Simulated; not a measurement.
# Y2V2N8, a composed functional: a self-consistent calculation at fixed positions

Program: an electronic-structure code (development build), plane waves with its own PAW datasets. The cell is a known structure type with other elements put in, at an estimated volume. It was generated, and needn't be a real material.

## Input

Lengths are in Å, energies in eV and positions fractional. Keys for the starting density, mixing and convergence are left out.

```yaml
crystal:
  lattice:
    - [-3.623582, 3.623582, 3.200662]
    - [3.623582, -3.623582, 3.200662]
    - [3.623582, 3.623582, -3.200662]
  atoms:
    - { symbol: "Y", position: [0.875, 0.125, 0.75] }
    - { symbol: "Y", position: [0.125, 0.875, 0.25] }
    - { symbol: V, position: [0.625, 0.375, 0.25] }
    - { symbol: V, position: [0.375, 0.625, 0.75] }
    - { symbol: "N", position: [0.6353, 0.2001, 0.4352] }
    - { symbol: "N", position: [0.2001, 0.2649, 0.5648] }
    - { symbol: "N", position: [0.2649, 0.2001, 0.0648] }
    - { symbol: "N", position: [0.2001, 0.6353, 0.9352] }
    - { symbol: "N", position: [0.3647, 0.7999, 0.5648] }
    - { symbol: "N", position: [0.7999, 0.3647, 0.0648] }
    - { symbol: "N", position: [0.7351, 0.7999, 0.9352] }
    - { symbol: "N", position: [0.7999, 0.7351, 0.4352] }
kpoints:
  mp_grid: { grid: [4, 4, 4], shift: [0.5, 0.5, 0.5] }
magnetization:
  spin_polarized: false
scf:
  occupations: { method: cold, width: 0.1508 }
  lower_state_search: "off"
hamiltonian:
  pseudopotentials: { kind: paw }
  xc: { exchange: { rpw86: 0.77, b88: 0.23 }, correlation: pbe }
basis:
  ecutwfc: 420
```

## Result

- Free energy: -16724.4316 eV per cell, -1393.7026 eV per atom (its zero depends on the PAW datasets)
- Energy extrapolated to zero smearing: -16724.4340 eV per cell
- Valence electrons: 88
- k-points at the start of the run: 11
- Spin: not polarised

Electrons near each atom are the smooth valence density's integral over a sphere (radii in Å: Y 1.40, V 1.40, N 1.02). The spheres may overlap, only waves up to 11 Å⁻¹ are summed, and the values aren't ionic charges.

| Atom | Electrons |
|---|---|
| Y 1 | 9.05 |
| Y 2 | 9.05 |
| V 3 | 14.49 |
| V 4 | 14.49 |
| N 5 | 4.75 |
| N 6 | 4.75 |
| N 7 | 4.75 |
| N 8 | 4.75 |
| N 9 | 4.75 |
| N 10 | 4.75 |
| N 11 | 4.75 |
| N 12 | 4.75 |

Long-wave Fourier components of the smooth valence density, as its integral over the cell times exp(-iG·r), in electrons:

| h k l | d, Å | Re | Im |
|---|---|---|---|
| 0 1 0 | 4.798 | -5.06 | 0.00 |
| 0 1 -1 | 4.798 | 5.06 | 0.00 |
| 1 0 0 | 4.798 | -5.06 | 0.00 |
| 1 0 -1 | 4.798 | -5.06 | 0.00 |
| 1 -1 1 | 3.624 | -36.1 | 0.00 |
| 1 -1 -1 | 3.624 | 36.1 | 0.00 |
| 0 1 1 | 2.892 | -12.0 | 0.00 |
| 0 1 -2 | 2.892 | 12.0 | 0.00 |
| 1 0 1 | 2.892 | 12.0 | 0.00 |
| 1 0 -2 | 2.892 | 12.0 | 0.00 |
| 1 -2 0 | 2.892 | 12.0 | 0.00 |
| 1 -2 1 | 2.892 | 12.0 | 0.00 |
| 2 -1 0 | 2.892 | 12.0 | 0.00 |
| 2 -1 -1 | 2.892 | -12.0 | 0.00 |

This state isn't known to be the ground state.
